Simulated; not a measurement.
# EuSe, LDA: a self-consistent calculation at fixed positions

Program: an electronic-structure code (development build), plane waves with its own PAW datasets. The cell is a known structure type with other elements put in, at an estimated volume. It was generated, and needn't be a real material.

## Input

Lengths are in Å, energies in eV and positions fractional. Keys for the starting density, mixing and convergence are left out.

```yaml
crystal:
  lattice:
    - [0.0, 3.196017, 3.196017]
    - [3.196017, 0.0, 3.196017]
    - [3.196017, 3.196017, 0.0]
  atoms:
    - { symbol: Eu, position: [0.0, 0.0, 0.0] }
    - { symbol: Se, position: [0.5, 0.5, 0.5] }
kpoints:
  mp_grid: { grid: [5, 5, 5], shift: [0.0, 0.0, 0.0] }
magnetization:
  spin_polarized: false
scf:
  occupations: { method: gaussian, width: 0.0709 }
  lower_state_search: "off"
hamiltonian:
  pseudopotentials: { kind: paw }
  xc: lda
basis:
  ecutwfc: 420
```

## Result

- Free energy: -13945.5131 eV per cell, -6972.7566 eV per atom (its zero depends on the PAW datasets)
- Energy extrapolated to zero smearing: -13945.4161 eV per cell
- Valence electrons: 33
- k-points at the start of the run: 10
- Spin: not polarised

Electrons near each atom are the smooth valence density's integral over a sphere (radii in Å: Eu 1.40, Se 1.40). The spheres may overlap, only waves up to 11 Å⁻¹ are summed, and the values aren't ionic charges.

| Atom | Electrons |
|---|---|
| Eu 1 | 14.69 |
| Se 2 | 14.98 |

Long-wave Fourier components of the smooth valence density, as its integral over the cell times exp(-iG·r), in electrons:

| h k l | d, Å | Re | Im |
|---|---|---|---|
| 0 0 1 | 3.690 | -1.00 | 0.00 |
| 0 1 0 | 3.690 | -1.00 | 0.00 |
| 1 0 0 | 3.690 | -1.00 | 0.00 |
| 1 1 1 | 3.690 | -1.00 | 0.00 |
| 0 1 1 | 3.196 | 21.5 | 0.00 |
| 1 0 1 | 3.196 | 21.5 | 0.00 |
| 1 1 0 | 3.196 | 21.5 | 0.00 |
| 0 1 -1 | 2.260 | 15.9 | 0.00 |
| 1 0 -1 | 2.260 | 15.9 | 0.00 |
| 1 1 2 | 2.260 | 15.9 | 0.00 |
| 1 -1 0 | 2.260 | 15.9 | 0.00 |
| 1 2 1 | 2.260 | 15.9 | 0.00 |
| 2 1 1 | 2.260 | 15.9 | 0.00 |
| 0 1 2 | 1.927 | -1.78 | 0.00 |

This state isn't known to be the ground state.
